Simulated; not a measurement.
# Se8La4Au4, r2SCAN: a self-consistent calculation at fixed positions

Program: an electronic-structure code (development build), plane waves with its own PAW datasets. The cell is a known structure type with other elements put in, at an estimated volume. It was generated, and needn't be a real material.

## Input

Lengths are in Å, energies in eV and positions fractional. Keys for the starting density, mixing and convergence are left out.

```yaml
crystal:
  lattice:
    - [6.981036, 0.0, 0.0]
    - [0.0, 7.767327, 0.0]
    - [-0.972819, 0.0, 7.31722]
  atoms:
    - { symbol: Se, position: [0.58664, 0.27418, 0.00057] }
    - { symbol: Se, position: [0.41336, 0.77418, 0.49943] }
    - { symbol: Se, position: [0.41336, 0.72582, 0.99943] }
    - { symbol: Se, position: [0.58664, 0.22582, 0.50057] }
    - { symbol: La, position: [0.30828, 0.04995, 0.19935] }
    - { symbol: La, position: [0.69172, 0.54995, 0.30065] }
    - { symbol: La, position: [0.69172, 0.95005, 0.80065] }
    - { symbol: La, position: [0.30828, 0.45005, 0.69935] }
    - { symbol: Se, position: [0.09587, 0.38951, 0.27735] }
    - { symbol: Se, position: [0.90413, 0.88951, 0.22265] }
    - { symbol: Se, position: [0.90413, 0.61049, 0.72265] }
    - { symbol: Se, position: [0.09587, 0.11049, 0.77735] }
    - { symbol: Au, position: [0.072, 0.6621, 0.0522] }
    - { symbol: Au, position: [0.928, 0.1621, 0.4478] }
    - { symbol: Au, position: [0.928, 0.3379, 0.9478] }
    - { symbol: Au, position: [0.072, 0.8379, 0.5522] }
kpoints:
  mp_grid: { grid: [3, 3, 3], shift: [0.5, 0.0, 0.0] }
magnetization:
  spin_polarized: false
scf:
  occupations: { method: gaussian, width: 0.0264 }
  lower_state_search: "off"
hamiltonian:
  pseudopotentials: { kind: paw }
  xc: r2scan
basis:
  ecutwfc: 500
```

## Result

- Free energy: -121559.9131 eV per cell, -7597.4946 eV per atom (its zero depends on the PAW datasets)
- Energy extrapolated to zero smearing: -121559.9131 eV per cell
- Valence electrons: 248
- k-points at the start of the run: 10
- Spin: not polarised

Electrons near each atom are the smooth valence density's integral over a sphere (radii in Å: Se 1.40, La 1.40, Au 1.40). The spheres may overlap, only waves up to 11 Å⁻¹ are summed, and the values aren't ionic charges.

| Atom | Electrons |
|---|---|
| Se 1 | 15.21 |
| Se 2 | 15.21 |
| Se 3 | 15.21 |
| Se 4 | 15.21 |
| La 5 | 8.13 |
| La 6 | 8.13 |
| La 7 | 8.13 |
| La 8 | 8.13 |
| Se 9 | 15.20 |
| Se 10 | 15.20 |
| Se 11 | 15.20 |
| Se 12 | 15.20 |
| Au 13 | 17.99 |
| Au 14 | 17.99 |
| Au 15 | 17.99 |
| Au 16 | 17.99 |

Long-wave Fourier components of the smooth valence density, as its integral over the cell times exp(-iG·r), in electrons:

| h k l | d, Å | Re | Im |
|---|---|---|---|
| 1 0 0 | 6.920 | 47.5 | 0.00 |
| 0 1 1 | 5.326 | -24.2 | 0.00 |
| 0 1 -1 | 5.326 | -24.2 | 0.00 |
| 1 1 0 | 5.167 | 23.7 | 0.00 |
| 1 -1 0 | 5.167 | -23.7 | 0.00 |
| 1 1 -1 | 4.431 | -22.2 | 0.00 |
| 1 -1 -1 | 4.431 | -22.2 | 0.00 |
| 1 1 1 | 4.038 | -9.69 | 0.00 |
| 1 -1 1 | 4.038 | -9.69 | 0.00 |
| 0 2 0 | 3.884 | -46.2 | 0.00 |
| 0 0 2 | 3.659 | 29.0 | 0.00 |
| 2 0 0 | 3.460 | 57.0 | 0.00 |
| 0 2 1 | 3.430 | 20.0 | 0.00 |
| 0 2 -1 | 3.430 | -20.0 | 0.00 |

This state isn't known to be the ground state.
